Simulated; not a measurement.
# Br8Ag2Lu2, PBEsol with spin-orbit coupling: a self-consistent calculation at fixed positions

Program: an electronic-structure code (development build), plane waves with its own PAW datasets. The cell is a known structure type with other elements put in, then strained and with its atoms displaced. It was generated, and needn't be a real material.

## Input

Lengths are in Å, energies in eV and positions fractional. Keys for the starting density, mixing and convergence are left out.

```yaml
crystal:
  lattice:
    - [0.273555, 7.188828, 0.028669]
    - [7.015737, 0.273555, -0.028637]
    - [3.671939, 3.703868, -6.659588]
  atoms:
    - { symbol: Br, position: [0.79866, 0.29758, 0.748556] }
    - { symbol: Br, position: [0.258078, 0.436024, 0.758767] }
    - { symbol: Br, position: [0.469971, 0.965216, 0.744323] }
    - { symbol: Br, position: [0.940576, 0.792028, 0.743916] }
    - { symbol: Br, position: [0.693992, 0.53571, 0.262022] }
    - { symbol: Br, position: [0.216342, 0.695779, 0.255428] }
    - { symbol: Br, position: [0.051106, 0.19324, 0.271078] }
    - { symbol: Br, position: [0.548811, 0.039407, 0.252928] }
    - { symbol: Ag, position: [0.517595, 0.013232, 0.998069] }
    - { symbol: Ag, position: [0.994199, 0.489219, 0.003178] }
    - { symbol: Lu, position: [0.227889, 0.271016, 0.49705] }
    - { symbol: Lu, position: [0.752869, 0.73626, 0.497318] }
kpoints:
  mp_grid: { grid: [3, 3, 3], shift: [0.0, 0.0, 0.5] }
magnetization:
  noncollinear: true
  spin_orbit: true
scf:
  occupations: { method: fermi_dirac }
hamiltonian:
  pseudopotentials: { kind: paw_fr }
  xc: pbesol
basis:
  ecutwfc: 420
```

## Result

- Free energy: -66210.3074 eV per cell, -5517.5256 eV per atom (its zero depends on the PAW datasets)
- Energy extrapolated to zero smearing: -66210.3007 eV per cell
- Valence electrons: 144
- k-points at the start of the run: 14
- Spin: spinor wavefunctions, with every site's spin moment under 0.01 μB

Electrons near each atom are the smooth valence density's integral over a sphere (radii in Å: Br 1.40, Ag 1.40, Lu 1.40). The spheres may overlap, only waves up to 11 Å⁻¹ are summed, and the values aren't ionic charges.

| Atom | Electrons |
|---|---|
| Br 1 | 6.23 |
| Br 2 | 6.27 |
| Br 3 | 6.11 |
| Br 4 | 6.16 |
| Br 5 | 6.15 |
| Br 6 | 6.14 |
| Br 7 | 6.15 |
| Br 8 | 6.19 |
| Ag 9 | 18.36 |
| Ag 10 | 18.48 |
| Lu 11 | 22.58 |
| Lu 12 | 22.51 |

Long-wave Fourier components of the smooth valence density, as its integral over the cell times exp(-iG·r), in electrons:

| h k l | d, Å | Re | Im |
|---|---|---|---|
| 0 0 1 | 6.659 | -12.2 | -0.82 |
| 1 0 0 | 6.338 | 3.95 | 3.14 |
| 1 0 1 | 6.293 | -5.01 | 3.28 |
| 0 1 1 | 6.218 | 5.18 | -1.78 |
| 0 1 0 | 6.174 | -4.68 | -3.49 |
| 1 1 1 | 5.214 | -0.15 | 1.25 |
| 1 -1 0 | 4.827 | -0.21 | 5.70 |
| 1 1 2 | 4.106 | -65.9 | -1.24 |
| 1 1 0 | 4.105 | -70.7 | 0.00 |
| 1 -1 -1 | 3.930 | -67.5 | -1.03 |
| 1 -1 1 | 3.887 | -67.0 | -3.32 |
| 1 0 -1 | 3.789 | -2.57 | 0.78 |
| 0 1 2 | 3.764 | -3.22 | -1.64 |
| 1 0 2 | 3.760 | 3.62 | 1.76 |

This state isn't known to be the ground state.
